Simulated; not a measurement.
# HgPt2I4, r2SCAN: a self-consistent calculation at fixed positions

Program: an electronic-structure code (development build), plane waves with its own PAW datasets. The cell is a known structure type with other elements put in, at an estimated volume. It was generated, and needn't be a real material.

## Input

Lengths are in Å, energies in eV and positions fractional. Keys for the starting density, mixing and convergence are left out.

```yaml
crystal:
  lattice:
    - [6.192229, 0.0, 0.0]
    - [0.0, 6.192229, 0.0]
    - [0.0, 0.0, 6.192229]
  atoms:
    - { symbol: Hg, position: [0.0, 0.0, 0.0] }
    - { symbol: Pt, position: [0.0, 0.5, 0.5] }
    - { symbol: Pt, position: [0.5, 0.0, 0.5] }
    - { symbol: I, position: [0.27, 0.27, 0.225] }
    - { symbol: I, position: [0.27, 0.73, 0.775] }
    - { symbol: I, position: [0.73, 0.73, 0.225] }
    - { symbol: I, position: [0.73, 0.27, 0.775] }
kpoints:
  mp_grid: { grid: [3, 3, 3], shift: [0.0, 0.0, 0.0] }
magnetization:
  spin_polarized: false
scf:
  occupations: { method: fermi_dirac }
  lower_state_search: "off"
hamiltonian:
  pseudopotentials: { kind: paw }
  xc: r2scan
basis:
  ecutwfc: 500
```

## Result

- Free energy: -69011.8857 eV per cell, -9858.8408 eV per atom (its zero depends on the PAW datasets)
- Energy extrapolated to zero smearing: -69011.7875 eV per cell
- Valence electrons: 124
- k-points at the start of the run: 6
- Spin: not polarised

Electrons near each atom are the smooth valence density's integral over a sphere (radii in Å: Hg 1.40, Pt 1.40, I 1.40). The spheres may overlap, only waves up to 11 Å⁻¹ are summed, and the values aren't ionic charges.

| Atom | Electrons |
|---|---|
| Hg 1 | 18.65 |
| Pt 2 | 16.81 |
| Pt 3 | 16.81 |
| I 4 | 15.06 |
| I 5 | 15.06 |
| I 6 | 15.06 |
| I 7 | 15.06 |

Long-wave Fourier components of the smooth valence density, as its integral over the cell times exp(-iG·r), in electrons:

| h k l | d, Å | Re | Im |
|---|---|---|---|
| 0 0 1 | 6.192 | -4.98 | 0.00 |
| 0 1 0 | 6.192 | 10.2 | 0.00 |
| 1 0 0 | 6.192 | 10.2 | 0.00 |
| 0 1 1 | 4.379 | 14.6 | 0.00 |
| 0 1 -1 | 4.379 | 14.6 | 0.00 |
| 1 0 1 | 4.379 | 14.6 | 0.00 |
| 1 0 -1 | 4.379 | 14.6 | 0.00 |
| 1 1 0 | 4.379 | -11.5 | 0.00 |
| 1 -1 0 | 4.379 | -11.5 | 0.00 |
| 1 1 1 | 3.575 | 39.3 | 44.7 |
| 1 1 -1 | 3.575 | 39.3 | -44.7 |
| 1 -1 1 | 3.575 | 39.3 | -44.7 |
| 1 -1 -1 | 3.575 | 39.3 | 44.7 |
| 0 0 2 | 3.096 | -3.99 | 0.00 |

This state isn't known to be the ground state.
